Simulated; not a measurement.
# Ce2H2In2Co2, PBE: a self-consistent calculation at fixed positions

Program: an electronic-structure code (development build), plane waves with its own PAW datasets. The cell is a known structure type with other elements put in, then strained and with its atoms displaced. It was generated, and needn't be a real material.

## Input

Lengths are in Å, energies in eV and positions fractional. Keys for the starting density, mixing and convergence are left out.

```yaml
crystal:
  lattice:
    - [4.363193, -0.058049, -0.021321]
    - [-0.058049, 4.197517, -0.105839]
    - [-0.040821, -0.20264, 8.323176]
  atoms:
    - { symbol: Ce, position: [0.239661, 0.322867, 0.666307] }
    - { symbol: Ce, position: [0.727672, 0.713587, 0.351687] }
    - { symbol: H, position: [0.249869, 0.74589, 0.525964] }
    - { symbol: H, position: [0.778675, 0.203502, 0.481637] }
    - { symbol: In, position: [0.244474, 0.305135, 0.151358] }
    - { symbol: In, position: [0.738741, 0.727327, 0.836976] }
    - { symbol: Co, position: [0.696237, 0.325631, 0.9839] }
    - { symbol: Co, position: [0.254742, 0.755045, 0.983767] }
kpoints:
  mp_grid: { grid: [4, 4, 2], shift: [0.0, 0.0, 0.0] }
magnetization:
  spin_polarized: false
scf:
  occupations: { method: fermi_dirac }
  lower_state_search: "off"
hamiltonian:
  pseudopotentials: { kind: paw }
  xc: pbe
basis:
  ecutwfc: 420
```

## Result

- Free energy: -34630.3280 eV per cell, -4328.7910 eV per atom (its zero depends on the PAW datasets)
- Energy extrapolated to zero smearing: -34630.0186 eV per cell
- Valence electrons: 86
- k-points at the start of the run: 20
- Spin: not polarised

Electrons near each atom are the smooth valence density's integral over a sphere (radii in Å: Ce 1.40, H 0.66, In 1.40, Co 1.39). The spheres may overlap, only waves up to 11 Å⁻¹ are summed, and the values aren't ionic charges.

| Atom | Electrons |
|---|---|
| Ce 1 | 9.29 |
| Ce 2 | 9.24 |
| H 3 | 0.65 |
| H 4 | 0.65 |
| In 5 | 11.73 |
| In 6 | 12.01 |
| Co 7 | 16.85 |
| Co 8 | 16.67 |

Long-wave Fourier components of the smooth valence density, as its integral over the cell times exp(-iG·r), in electrons:

| h k l | d, Å | Re | Im |
|---|---|---|---|
| 0 0 1 | 8.315 | 32.3 | 4.50 |
| 1 0 0 | 4.362 | -6.04 | -0.91 |
| 0 1 0 | 4.192 | -15.4 | 2.65 |
| 0 0 2 | 4.157 | 16.8 | 5.82 |
| 1 0 -1 | 3.880 | -0.83 | -1.67 |
| 1 0 1 | 3.845 | -9.33 | -2.18 |
| 0 1 -1 | 3.821 | -1.19 | 0.90 |
| 0 1 1 | 3.671 | -11.6 | -0.08 |
| 1 -1 0 | 3.065 | 0.69 | -4.66 |
| 0 1 -2 | 3.028 | 18.8 | -0.18 |
| 1 0 -2 | 3.026 | 18.3 | 1.78 |
| 1 0 2 | 2.993 | -26.3 | -3.18 |
| 1 1 0 | 2.982 | 3.64 | -1.57 |
| 1 -1 1 | 2.903 | -14.6 | -10.6 |

This state isn't known to be the ground state.
